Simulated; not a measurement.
# NbMoO2Cl2, r2SCAN: a self-consistent calculation at fixed positions

Program: an electronic-structure code (development build), plane waves with its own PAW datasets. The cell is a crystal's, with a point defect. It was generated, and needn't be a real material.

## Input

Lengths are in Å, energies in eV and positions fractional. Keys for the starting density, mixing and convergence are left out.

```yaml
crystal:
  lattice:
    - [3.747462, -0.113171, 0.05025]
    - [-0.113171, 3.78993, 0.08133]
    - [0.08507, 0.137686, 6.419981]
  atoms:
    - { symbol: Nb, position: [0.989887, 0.481953, 0.172125] }
    - { symbol: Mo, position: [0.455276, 0.972509, 0.823313] }
    - { symbol: O, position: [0.997158, 0.985871, 0.016013] }
    - { symbol: O, position: [0.497198, 0.517071, 0.994935] }
    - { symbol: Cl, position: [0.987512, 0.48935, 0.648911] }
    - { symbol: Cl, position: [0.494705, 0.028715, 0.344257] }
kpoints:
  mp_grid: { grid: [5, 5, 3], shift: [0.5, 0.0, 0.5] }
magnetization:
  spin_polarized: false
scf:
  occupations: { method: fermi_dirac }
  lower_state_search: "off"
hamiltonian:
  pseudopotentials: { kind: paw }
  xc: r2scan
basis:
  ecutwfc: 500
```

## Result

- Free energy: -12836.2833 eV per cell, -2139.3805 eV per atom (its zero depends on the PAW datasets)
- Energy extrapolated to zero smearing: -12836.1716 eV per cell
- Valence electrons: 53
- k-points at the start of the run: 38
- Spin: not polarised

Electrons near each atom are the smooth valence density's integral over a sphere (radii in Å: Nb 1.40, Mo 1.40, O 0.95, Cl 1.28). The spheres may overlap, only waves up to 11 Å⁻¹ are summed, and the values aren't ionic charges.

| Atom | Electrons |
|---|---|
| Nb 1 | 11.16 |
| Mo 2 | 12.43 |
| O 3 | 5.73 |
| O 4 | 5.73 |
| Cl 5 | 6.24 |
| Cl 6 | 6.28 |

Long-wave Fourier components of the smooth valence density, as its integral over the cell times exp(-iG·r), in electrons:

| h k l | d, Å | Re | Im |
|---|---|---|---|
| 0 0 1 | 6.414 | 14.8 | 0.59 |
| 0 1 0 | 3.782 | 0.94 | 0.54 |
| 1 0 0 | 3.741 | -0.75 | -1.86 |
| 0 1 1 | 3.323 | -2.03 | 8.53 |
| 1 0 1 | 3.273 | 1.88 | -8.66 |
| 0 0 2 | 3.207 | -2.09 | -0.23 |
| 0 1 -1 | 3.197 | 2.75 | -4.91 |
| 1 0 -1 | 3.192 | -2.39 | 6.70 |
| 1 -1 0 | 2.745 | -10.8 | -0.91 |
| 1 1 0 | 2.582 | -8.88 | -3.87 |
| 1 -1 -1 | 2.533 | 5.02 | 1.44 |
| 1 -1 1 | 2.513 | 5.74 | -0.72 |
| 0 1 2 | 2.501 | -2.01 | 13.8 |
| 1 0 2 | 2.470 | 2.65 | -14.0 |

This state isn't known to be the ground state.
